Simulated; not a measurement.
# NaCl, r2SCAN: a self-consistent calculation at fixed positions

Program: an electronic-structure code (development build), plane waves with its own PAW datasets. The cell is a known structure type with other elements put in, at an estimated volume. It was generated, and needn't be a real material.

## Input

Lengths are in Å, energies in eV and positions fractional. Keys for the starting density, mixing and convergence are left out.

```yaml
crystal:
  lattice:
    - [0.0, 2.903249, 2.903249]
    - [2.903249, 0.0, 2.903249]
    - [2.903249, 2.903249, 0.0]
  atoms:
    - { symbol: Na, position: [0.0, 0.0, 0.0] }
    - { symbol: Cl, position: [0.5, 0.5, 0.5] }
kpoints:
  mp_grid: { grid: [5, 5, 5], shift: [0.0, 0.0, 0.0] }
magnetization:
  spin_polarized: false
scf:
  occupations: { method: fermi_dirac, width: 0.1137 }
  lower_state_search: "off"
hamiltonian:
  pseudopotentials: { kind: paw }
  xc: r2scan
basis:
  ecutwfc: 500
```

## Result

- Free energy: -2576.2900 eV per cell, -1288.1450 eV per atom (its zero depends on the PAW datasets)
- Energy extrapolated to zero smearing: -2576.2900 eV per cell
- Valence electrons: 16
- k-points at the start of the run: 10
- Spin: not polarised

Electrons near each atom are the smooth valence density's integral over a sphere (radii in Å: Na 1.40, Cl 1.28). The spheres may overlap, only waves up to 11 Å⁻¹ are summed, and the values aren't ionic charges.

| Atom | Electrons |
|---|---|
| Na 1 | 8.19 |
| Cl 2 | 6.23 |

Long-wave Fourier components of the smooth valence density, as its integral over the cell times exp(-iG·r), in electrons:

| h k l | d, Å | Re | Im |
|---|---|---|---|
| 0 0 1 | 3.352 | 2.82 | 0.00 |
| 0 1 0 | 3.352 | 2.82 | 0.00 |
| 1 0 0 | 3.352 | 2.82 | 0.00 |
| 1 1 1 | 3.352 | 2.82 | 0.00 |
| 0 1 1 | 2.903 | 9.94 | 0.00 |
| 1 0 1 | 2.903 | 9.94 | 0.00 |
| 1 1 0 | 2.903 | 9.94 | 0.00 |
| 0 1 -1 | 2.053 | 6.93 | 0.00 |
| 1 0 -1 | 2.053 | 6.93 | 0.00 |
| 1 1 2 | 2.053 | 6.93 | 0.00 |
| 1 2 1 | 2.053 | 6.93 | 0.00 |
| 1 -1 0 | 2.053 | 6.93 | 0.00 |
| 2 1 1 | 2.053 | 6.93 | 0.00 |
| 0 1 2 | 1.751 | 4.04 | 0.00 |

This state isn't known to be the ground state.
